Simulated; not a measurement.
# Te4Sb2Ag2, a composed functional: a self-consistent calculation at fixed positions

Program: an electronic-structure code (development build), plane waves with its own PAW datasets. The cell is a known structure type with other elements put in, at an estimated volume, with no exact symmetry. It was generated, and needn't be a real material.

## Input

Lengths are in Å, energies in eV and positions fractional. Keys for the starting density, mixing and convergence are left out.

```yaml
crystal:
  lattice:
    - [8.49192435, -0.07322192, 0.00484684]
    - [-0.03661096, 4.28106423, 0.02254836]
    - [0.00342717, 0.03188914, 6.42054773]
  atoms:
    - { symbol: Te, position: [0.989699, 0.931502, 0.96608] }
    - { symbol: Te, position: [0.507184, 0.0451, 0.984539] }
    - { symbol: Te, position: [0.250452, 0.499036, 0.498422] }
    - { symbol: Te, position: [0.769138, 0.414587, 0.537641] }
    - { symbol: Sb, position: [0.013974, 0.054563, 0.530905] }
    - { symbol: Sb, position: [0.468494, 0.03365, 0.477602] }
    - { symbol: Ag, position: [0.212782, 0.473791, 0.983238] }
    - { symbol: Ag, position: [0.741367, 0.455077, 0.965543] }
kpoints:
  mp_grid: { grid: [2, 4, 3], shift: [0.0, 0.5, 0.5] }
magnetization:
  spin_polarized: false
scf:
  occupations: { method: fermi_dirac }
  lower_state_search: "off"
hamiltonian:
  pseudopotentials: { kind: paw }
  xc: { exchange: slater, correlation: lda }
basis:
  ecutwfc: 420
```

## Result

- Free energy: -54895.4936 eV per cell, -6861.9367 eV per atom (its zero depends on the PAW datasets)
- Energy extrapolated to zero smearing: -54895.4328 eV per cell
- Valence electrons: 132
- k-points at the start of the run: 12
- Spin: not polarised

Electrons near each atom are the smooth valence density's integral over a sphere (radii in Å: Te 1.40, Sb 1.40, Ag 1.40). The spheres may overlap, only waves up to 11 Å⁻¹ are summed, and the values aren't ionic charges.

| Atom | Electrons |
|---|---|
| Te 1 | 14.10 |
| Te 2 | 14.05 |
| Te 3 | 14.17 |
| Te 4 | 14.15 |
| Sb 5 | 13.16 |
| Sb 6 | 13.02 |
| Ag 7 | 17.94 |
| Ag 8 | 18.04 |

Long-wave Fourier components of the smooth valence density, as the integral over the cell of the density times exp(-iG·r), in electrons:

| h k l | d, Å | Re | Im |
|---|---|---|---|
| 1 0 0 | 8.491 | 5.07 | -1.92 |
| 0 0 1 | 6.420 | 8.51 | 13.6 |
| 1 0 1 | 5.124 | -4.28 | 11.3 |
| 1 0 -1 | 5.118 | 6.37 | -0.70 |
| 0 1 0 | 4.280 | -8.26 | -17.4 |
| 2 0 0 | 4.245 | -7.38 | -2.84 |
| 1 -1 0 | 3.849 | -11.1 | -5.54 |
| 1 1 0 | 3.796 | 1.92 | 5.37 |
| 0 1 1 | 3.578 | -4.47 | 3.15 |
| 0 1 -1 | 3.545 | -8.60 | 8.92 |
| 2 0 1 | 3.543 | -2.08 | -14.8 |
| 2 0 -1 | 3.539 | -4.18 | -9.29 |
| 1 -1 -1 | 3.314 | -2.30 | -8.16 |
| 1 -1 1 | 3.289 | 4.46 | -4.44 |

This state isn't known to be the ground state.
